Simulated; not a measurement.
# ErLiCs2Cl6, PBE +U: a self-consistent calculation at fixed positions

Program: an electronic-structure code (development build), plane waves with its own PAW datasets. The cell is a known structure type with other elements put in, at an estimated volume. It was generated, and needn't be a real material.

## Input

Lengths are in Å, energies in eV and positions fractional. Keys for the starting density, mixing and convergence are left out.

```yaml
crystal:
  lattice:
    - [0.0, 5.05678154, 5.05678154]
    - [5.05678154, 0.0, 5.05678154]
    - [5.05678154, 5.05678154, 0.0]
  atoms:
    - { symbol: Er, position: [0.0, 0.0, 0.0], spin: 3.0 }
    - { symbol: Li, position: [0.5, 0.5, 0.5] }
    - { symbol: Cs, position: [0.25, 0.25, 0.25] }
    - { symbol: Cs, position: [0.75, 0.75, 0.75] }
    - { symbol: Cl, position: [0.744226489, 0.255773511, 0.255773511] }
    - { symbol: Cl, position: [0.255773511, 0.744226489, 0.744226489] }
    - { symbol: Cl, position: [0.255773511, 0.744226489, 0.255773511] }
    - { symbol: Cl, position: [0.744226489, 0.255773511, 0.744226489] }
    - { symbol: Cl, position: [0.255773511, 0.255773511, 0.744226489] }
    - { symbol: Cl, position: [0.744226489, 0.744226489, 0.255773511] }
kpoints:
  mp_grid: { grid: [3, 3, 3], shift: [0.0, 0.0, 0.0] }
magnetization:
  spin_polarized: true
scf:
  occupations: { method: fermi_dirac, width: 0.0784 }
hamiltonian:
  pseudopotentials: { kind: paw }
  xc: pbe
  hubbard:
    projectors: all-electron-ortho-atomic
    sites: [{ species: Er, l: f, u_eff: 6.9 }]
basis:
  ecutwfc: 420
```

## Result

- Free energy: -30130.5647 eV per cell, -3013.0565 eV per atom (its zero depends on the PAW datasets)
- Energy extrapolated to zero smearing: -30130.5647 eV per cell
- Valence electrons: 85
- k-points at the start of the run: 14 (the crystal's symmetry wasn't imposed)
- Spin: collinear
- Total spin moment of the cell: about 3.0 μB

Electrons near each atom are the smooth valence density's integral over a sphere (radii in Å: Er 1.40, Li 1.40, Cs 1.40, Cl 1.28). The spheres may overlap, only waves up to 11 Å⁻¹ are summed, and the values aren't ionic charges. The spin moments are the program's own, from other spheres that don't overlap.

| Atom | Electrons | Spin moment, μB |
|---|---|---|
| Er 1 | 19.86 | 2.98 |
| Li 2 | 2.83 | 0.00 |
| Cs 3 | 6.70 | 0.00 |
| Cs 4 | 6.70 | 0.00 |
| Cl 5 | 6.28 | 0.00 |
| Cl 6 | 6.28 | 0.00 |
| Cl 7 | 6.28 | 0.00 |
| Cl 8 | 6.28 | 0.00 |
| Cl 9 | 6.28 | 0.00 |
| Cl 10 | 6.28 | 0.00 |

Eigenvalues of the Hubbard occupation matrices (spin up; spin down):

- Er 1 4f: 1.00 1.00 1.00 1.00 1.00 1.00 1.00; 0.00 0.01 0.01 1.00 1.00 1.00 1.00

Long-wave Fourier components of the smooth valence density, as its integral over the cell times exp(-iG·r), in electrons:

| h k l | d, Å | Re | Im |
|---|---|---|---|
| 0 0 1 | 5.839 | 15.3 | 0.00 |
| 0 1 0 | 5.839 | 15.3 | 0.00 |
| 1 0 0 | 5.839 | 15.3 | 0.00 |
| 1 1 1 | 5.839 | 15.3 | 0.00 |
| 0 1 1 | 5.057 | 20.0 | 0.00 |
| 1 0 1 | 5.057 | 20.0 | 0.00 |
| 1 1 0 | 5.057 | 20.0 | 0.00 |
| 0 1 -1 | 3.576 | 17.2 | 0.00 |
| 1 0 -1 | 3.576 | 17.2 | 0.00 |
| 1 1 2 | 3.576 | 17.2 | 0.00 |
| 1 2 1 | 3.576 | 17.2 | 0.00 |
| 1 -1 0 | 3.576 | 17.2 | 0.00 |
| 2 1 1 | 3.576 | 17.2 | 0.00 |
| 0 1 2 | 3.049 | 12.9 | 0.00 |

This state isn't known to be the ground state. An open f shell has many self-consistent states, and a run often ends in a higher one.
